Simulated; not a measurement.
# Ba2MnZrF6, PBE: a self-consistent calculation at fixed positions

Program: an electronic-structure code (development build), plane waves with its own PAW datasets. The cell is a known structure type with other elements put in, then strained and with its atoms displaced. It was generated, and needn't be a real material.

## Input

Lengths are in Å, energies in eV and positions fractional. Keys for the starting density, mixing and convergence are left out.

```yaml
crystal:
  lattice:
    - [-0.024812, 4.400612, 4.411227]
    - [4.389921, 0.000699, 4.385717]
    - [4.398182, 4.383362, -0.007562]
  atoms:
    - { symbol: Ba, position: [0.234749, 0.268418, 0.250527] }
    - { symbol: Ba, position: [0.740691, 0.762904, 0.740693] }
    - { symbol: Mn, position: [0.487344, 0.522336, 0.500735] }
    - { symbol: Zr, position: [0.998922, 0.00916, 0.00857] }
    - { symbol: F, position: [0.755333, 0.263459, 0.256594] }
    - { symbol: F, position: [0.277528, 0.732657, 0.285131] }
    - { symbol: F, position: [0.272244, 0.750603, 0.751064] }
    - { symbol: F, position: [0.724288, 0.274964, 0.751352] }
    - { symbol: F, position: [0.270011, 0.196257, 0.7652] }
    - { symbol: F, position: [0.755739, 0.765319, 0.258764] }
kpoints:
  mp_grid: { grid: [4, 4, 4], shift: [0.0, 0.0, 0.5] }
magnetization:
  spin_polarized: false
scf:
  occupations: { method: fermi_dirac }
  lower_state_search: "off"
hamiltonian:
  pseudopotentials: { kind: paw }
  xc: pbe
basis:
  ecutwfc: 420
```

## Result

- Free energy: -24836.8214 eV per cell, -2483.6821 eV per atom (its zero depends on the PAW datasets)
- Energy extrapolated to zero smearing: -24836.6039 eV per cell
- Valence electrons: 89
- k-points at the start of the run: 32
- Spin: not polarised

Electrons near each atom are the smooth valence density's integral over a sphere (radii in Å: Ba 1.40, Mn 1.40, Zr 1.40, F 0.96). The spheres may overlap, only waves up to 11 Å⁻¹ are summed, and the values aren't ionic charges.

| Atom | Electrons |
|---|---|
| Ba 1 | 7.36 |
| Ba 2 | 7.36 |
| Mn 3 | 14.59 |
| Zr 4 | 10.24 |
| F 5 | 6.69 |
| F 6 | 6.72 |
| F 7 | 6.70 |
| F 8 | 6.68 |
| F 9 | 6.72 |
| F 10 | 6.70 |

Long-wave Fourier components of the smooth valence density, as its integral over the cell times exp(-iG·r), in electrons:

| h k l | d, Å | Re | Im |
|---|---|---|---|
| 1 0 0 | 5.107 | -7.07 | -0.87 |
| 0 0 1 | 5.080 | -5.74 | -0.27 |
| 1 1 1 | 5.069 | -3.55 | 0.10 |
| 0 1 0 | 5.067 | -3.62 | 1.74 |
| 0 1 1 | 4.406 | 21.4 | -2.25 |
| 1 1 0 | 4.402 | 22.0 | -3.43 |
| 1 0 1 | 4.392 | 22.2 | -2.57 |
| 1 0 -1 | 3.126 | 13.1 | 3.63 |
| 1 -1 0 | 3.116 | 12.7 | 2.16 |
| 2 1 1 | 3.115 | 13.5 | 0.36 |
| 1 1 2 | 3.105 | 13.6 | 2.06 |
| 0 1 -1 | 3.103 | 13.6 | -5.69 |
| 1 2 1 | 3.103 | 13.5 | -4.38 |
| 1 -1 -1 | 2.665 | -7.89 | -1.55 |

This state isn't known to be the ground state.
